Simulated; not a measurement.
# Te2Yb2, PBE +U: a self-consistent calculation at fixed positions

Program: an electronic-structure code (development build), plane waves with its own PAW datasets. The cell matches entry 1539725 of the Crystallography Open Database, at 1.020 times its volume per atom.

## Input

Lengths are in Å, energies in eV and positions fractional. Keys for the starting density, mixing and convergence are left out.

```yaml
crystal:
  lattice:
    - [0.0, 3.20123479, 3.20123479]
    - [3.20123479, 0.0, 3.20123479]
    - [6.40246958, 6.40246958, 0.0]
  atoms:
    - { symbol: Te, position: [0.0, 0.0, 0.0] }
    - { symbol: Te, position: [0.0, 0.0, 0.5] }
    - { symbol: Yb, position: [0.5, 0.5, 0.25] }
    - { symbol: Yb, position: [0.5, 0.5, 0.75] }
kpoints:
  mp_grid: { grid: [5, 5, 3], shift: [0.0, 0.0, 0.5] }
magnetization:
  spin_polarized: true
scf:
  occupations: { method: methfessel_paxton, width: 0.0446 }
hamiltonian:
  pseudopotentials: { kind: paw }
  xc: pbe
  hubbard:
    projectors: atomic
    sites: [{ species: Yb, l: f, u: 8.13, j: 0.81 }]
basis:
  ecutwfc: 420
```

## Result

- Free energy: -41555.6093 eV per cell, -10388.9023 eV per atom (its zero depends on the PAW datasets)
- Energy extrapolated to zero smearing: -41555.6093 eV per cell
- Valence electrons: 80
- k-points at the start of the run: 24
- Spin: collinear, with every site's spin moment under 0.01 μB

Electrons near each atom are the smooth valence density's integral over a sphere (radii in Å: Te 1.40, Yb 1.40). The spheres may overlap, only waves up to 11 Å⁻¹ are summed, and the values aren't ionic charges.

| Atom | Electrons |
|---|---|
| Te 1 | 14.25 |
| Te 2 | 14.25 |
| Yb 3 | 22.06 |
| Yb 4 | 22.06 |

Long-wave Fourier components of the smooth valence density, as its integral over the cell times exp(-iG·r), in electrons:

| h k l | d, Å | Re | Im |
|---|---|---|---|
| 1 0 0 | 3.696 | -14.5 | 0.00 |
| 0 0 2 | 3.696 | -14.5 | 0.00 |
| 0 1 0 | 3.696 | -14.5 | 0.00 |
| 1 1 2 | 3.696 | -14.5 | 0.00 |
| 1 0 2 | 3.201 | 54.2 | 0.00 |
| 0 1 2 | 3.201 | 54.2 | 0.00 |
| 1 1 0 | 3.201 | 54.2 | 0.00 |
| 1 -1 0 | 2.264 | 41.1 | 0.00 |
| 0 1 -2 | 2.264 | 41.1 | 0.00 |
| 1 0 -2 | 2.264 | 41.1 | 0.00 |
| 1 1 4 | 2.264 | 41.1 | 0.00 |
| 2 1 2 | 2.264 | 41.1 | 0.00 |
| 1 2 2 | 2.264 | 41.1 | 0.00 |
| 1 -1 2 | 1.930 | -11.9 | 0.00 |

This state isn't known to be the ground state.
